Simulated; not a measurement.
# Sm3Al3Pt3, a composed functional: a self-consistent calculation at fixed positions

Program: an electronic-structure code (development build), plane waves with its own PAW datasets. The cell is a known structure type with other elements put in, then strained and with its atoms displaced. It was generated, and needn't be a real material.

## Input

Lengths are in Å, energies in eV and positions fractional. Keys for the starting density, mixing and convergence are left out.

```yaml
crystal:
  lattice:
    - [7.48107, -0.104825, -0.108303]
    - [-3.831316, 6.295114, 0.001579]
    - [-0.059405, -0.033297, 4.16901]
  atoms:
    - { symbol: Sm, position: [0.58917, 0.95177, 0.024682] }
    - { symbol: Sm, position: [0.393012, 0.376153, 0.011608] }
    - { symbol: Sm, position: [0.002979, 0.618561, 0.998056] }
    - { symbol: Al, position: [0.238342, 0.981199, 0.488928] }
    - { symbol: Al, position: [0.791148, 0.746767, 0.443781] }
    - { symbol: Al, position: [0.008487, 0.208485, 0.510555] }
    - { symbol: Pt, position: [0.03239, 0.991222, 0.092243] }
    - { symbol: Pt, position: [0.693164, 0.352302, 0.520686] }
    - { symbol: Pt, position: [0.357684, 0.611051, 0.454706] }
kpoints:
  mp_grid: { grid: [3, 3, 4], shift: [0.0, 0.5, 0.5] }
magnetization:
  spin_polarized: false
scf:
  occupations: { method: fermi_dirac }
  lower_state_search: "off"
hamiltonian:
  pseudopotentials: { kind: paw }
  xc: { exchange: b88, correlation: pbe }
basis:
  ecutwfc: 420
```

## Result

- Free energy: -64120.9429 eV per cell, -7124.5492 eV per atom (its zero depends on the PAW datasets)
- Energy extrapolated to zero smearing: -64119.8240 eV per cell
- Valence electrons: 111
- k-points at the start of the run: 18
- Spin: not polarised

Electrons near each atom are the smooth valence density's integral over a sphere (radii in Å: Sm 1.40, Al 1.40, Pt 1.40). The spheres may overlap, only waves up to 11 Å⁻¹ are summed, and the values aren't ionic charges.

| Atom | Electrons |
|---|---|
| Sm 1 | 13.70 |
| Sm 2 | 13.88 |
| Sm 3 | 13.84 |
| Al 4 | 2.33 |
| Al 5 | 2.38 |
| Al 6 | 2.10 |
| Pt 7 | 17.45 |
| Pt 8 | 16.94 |
| Pt 9 | 17.04 |

Long-wave Fourier components of the smooth valence density, as its integral over the cell times exp(-iG·r), in electrons:

| h k l | d, Å | Re | Im |
|---|---|---|---|
| 1 -1 0 | 6.497 | 3.66 | -2.43 |
| 1 0 0 | 6.333 | -5.68 | -2.39 |
| 0 1 0 | 6.240 | -9.99 | 2.40 |
| 0 0 1 | 4.167 | 14.3 | -12.6 |
| 2 -1 0 | 3.738 | 19.0 | -37.4 |
| 1 -2 0 | 3.681 | 22.4 | 13.7 |
| 1 1 0 | 3.591 | 20.4 | 15.1 |
| 1 0 -1 | 3.536 | 19.7 | -2.29 |
| 1 -1 -1 | 3.534 | 7.93 | 3.42 |
| 0 1 -1 | 3.493 | 16.5 | 11.5 |
| 1 -1 1 | 3.482 | 16.0 | -11.6 |
| 0 1 1 | 3.439 | 24.6 | -0.79 |
| 1 0 1 | 3.429 | 9.50 | -8.36 |
| 2 -2 0 | 3.248 | 1.64 | 2.56 |

This state isn't known to be the ground state.
